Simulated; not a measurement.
# BiS, a composed functional: a self-consistent calculation at fixed positions

Program: an electronic-structure code (development build), plane waves with its own PAW datasets. The cell is a known structure type with other elements put in, at an estimated volume. It was generated, and needn't be a real material.

## Input

Lengths are in Å, energies in eV and positions fractional. Keys for the starting density, mixing and convergence are left out.

```yaml
crystal:
  lattice:
    - [0.0, 3.067669, 3.067669]
    - [3.067669, 0.0, 3.067669]
    - [3.067669, 3.067669, 0.0]
  atoms:
    - { symbol: Bi, position: [0.0, 0.0, 0.0] }
    - { symbol: S, position: [0.25, 0.25, 0.25] }
kpoints:
  mp_grid: { grid: [5, 5, 5], shift: [0.0, 0.0, 0.0] }
magnetization:
  spin_polarized: false
scf:
  occupations: { method: tetrahedron }
  lower_state_search: "off"
hamiltonian:
  pseudopotentials: { kind: paw }
  xc:
    exchange: { pbe: { weight: 1.0, kappa: 0.511, mu: 0.1987 } }
    correlation: lda
basis:
  ecutwfc: 420
```

## Result

- Free energy: -13356.0602 eV per cell, -6678.0301 eV per atom (its zero depends on the PAW datasets)
- Valence electrons: 21
- k-points at the start of the run: 10
- Spin: not polarised

Electrons near each atom are the smooth valence density's integral over a sphere (radii in Å: Bi 1.40, S 1.32). The spheres may overlap, only waves up to 11 Å⁻¹ are summed, and the values aren't ionic charges.

| Atom | Electrons |
|---|---|
| Bi 1 | 12.81 |
| S 2 | 5.40 |

Long-wave Fourier components of the smooth valence density, as its integral over the cell times exp(-iG·r), in electrons:

| h k l | d, Å | Re | Im |
|---|---|---|---|
| 0 0 1 | 3.542 | 9.20 | -3.37 |
| 0 1 0 | 3.542 | 9.20 | -3.37 |
| 1 0 0 | 3.542 | 9.20 | -3.37 |
| 1 1 1 | 3.542 | 9.20 | 3.37 |
| 0 1 1 | 3.068 | 5.30 | 0.00 |
| 1 0 1 | 3.068 | 5.30 | 0.00 |
| 1 1 0 | 3.068 | 5.30 | 0.00 |
| 1 2 1 | 2.169 | 6.29 | 0.00 |
| 2 1 1 | 2.169 | 6.29 | 0.00 |
| 0 1 -1 | 2.169 | 6.29 | 0.00 |
| 1 0 -1 | 2.169 | 6.29 | 0.00 |
| 1 1 2 | 2.169 | 6.29 | 0.00 |
| 1 -1 0 | 2.169 | 6.29 | 0.00 |
| 0 1 2 | 1.850 | 3.76 | 0.53 |

This state isn't known to be the ground state.
